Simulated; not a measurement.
# Cl2H2Ca2, a composed functional: a self-consistent calculation at fixed positions

Program: an electronic-structure code (development build), plane waves with its own PAW datasets. The cell is a crystal's, with a point defect. It was generated, and needn't be a real material. It carries a charge of +2 e.

## Input

Lengths are in Å, energies in eV and positions fractional. Keys for the starting density, mixing and convergence are left out.

```yaml
crystal:
  lattice:
    - [3.810067, -0.050476, -0.020629]
    - [-0.050476, 3.764908, -0.018541]
    - [-0.036691, -0.032978, 6.849304]
  atoms:
    - { symbol: Cl, position: [0.248074, 0.19498, 0.661153] }
    - { symbol: H, position: [0.724482, 0.803629, 0.363819] }
    - { symbol: H, position: [0.745911, 0.283827, 0.99268] }
    - { symbol: Cl, position: [0.261608, 0.699609, 0.001837] }
    - { symbol: Ca, position: [0.176456, 0.239674, 0.204406] }
    - { symbol: Ca, position: [0.798734, 0.767975, 0.82152] }
kpoints:
  mp_grid: { grid: [5, 5, 3], shift: [0.5, 0.0, 0.5] }
magnetization:
  spin_polarized: false
scf:
  occupations: { method: cold, width: 0.0127 }
  lower_state_search: "off"
hamiltonian:
  pseudopotentials: { kind: paw }
  xc: { exchange: r2scan, correlation: pbe }
total_charge: 2
basis:
  ecutwfc: 500
```

## Result

- Free energy: -5858.0241 eV per cell, -976.3373 eV per atom (its zero depends on the PAW datasets)
- Energy extrapolated to zero smearing: -5858.0240 eV per cell
- Valence electrons: 34
- k-points at the start of the run: 38
- Spin: not polarised

Electrons near each atom are the smooth valence density's integral over a sphere (radii in Å: Cl 1.28, H 0.66, Ca 1.40). The spheres may overlap, only waves up to 11 Å⁻¹ are summed, and the values aren't ionic charges.

| Atom | Electrons |
|---|---|
| Cl 1 | 6.05 |
| H 2 | 0.39 |
| H 3 | 0.57 |
| Cl 4 | 6.51 |
| Ca 5 | 8.52 |
| Ca 6 | 8.75 |

Long-wave Fourier components of the smooth valence density, as the integral over the cell of the density times exp(-iG·r), in electrons:

| h k l | d, Å | Re | Im |
|---|---|---|---|
| 0 0 1 | 6.849 | 9.36 | 4.16 |
| 1 0 0 | 3.809 | 4.61 | -7.31 |
| 0 1 0 | 3.764 | 1.39 | -0.06 |
| 0 0 2 | 3.424 | -5.95 | -1.71 |
| 1 0 -1 | 3.344 | 8.10 | 0.25 |
| 1 0 1 | 3.313 | -5.39 | -1.38 |
| 0 1 -1 | 3.312 | 5.72 | 4.36 |
| 0 1 1 | 3.285 | -9.35 | 6.82 |
| 1 -1 0 | 2.714 | 9.58 | 1.30 |
| 1 1 0 | 2.642 | -8.59 | -0.80 |
| 1 0 -2 | 2.561 | 6.05 | -0.10 |
| 0 1 -2 | 2.546 | 6.83 | 4.38 |
| 1 0 2 | 2.533 | -11.7 | -0.35 |
| 1 -1 -1 | 2.523 | -4.76 | -0.48 |

This state isn't known to be the ground state.
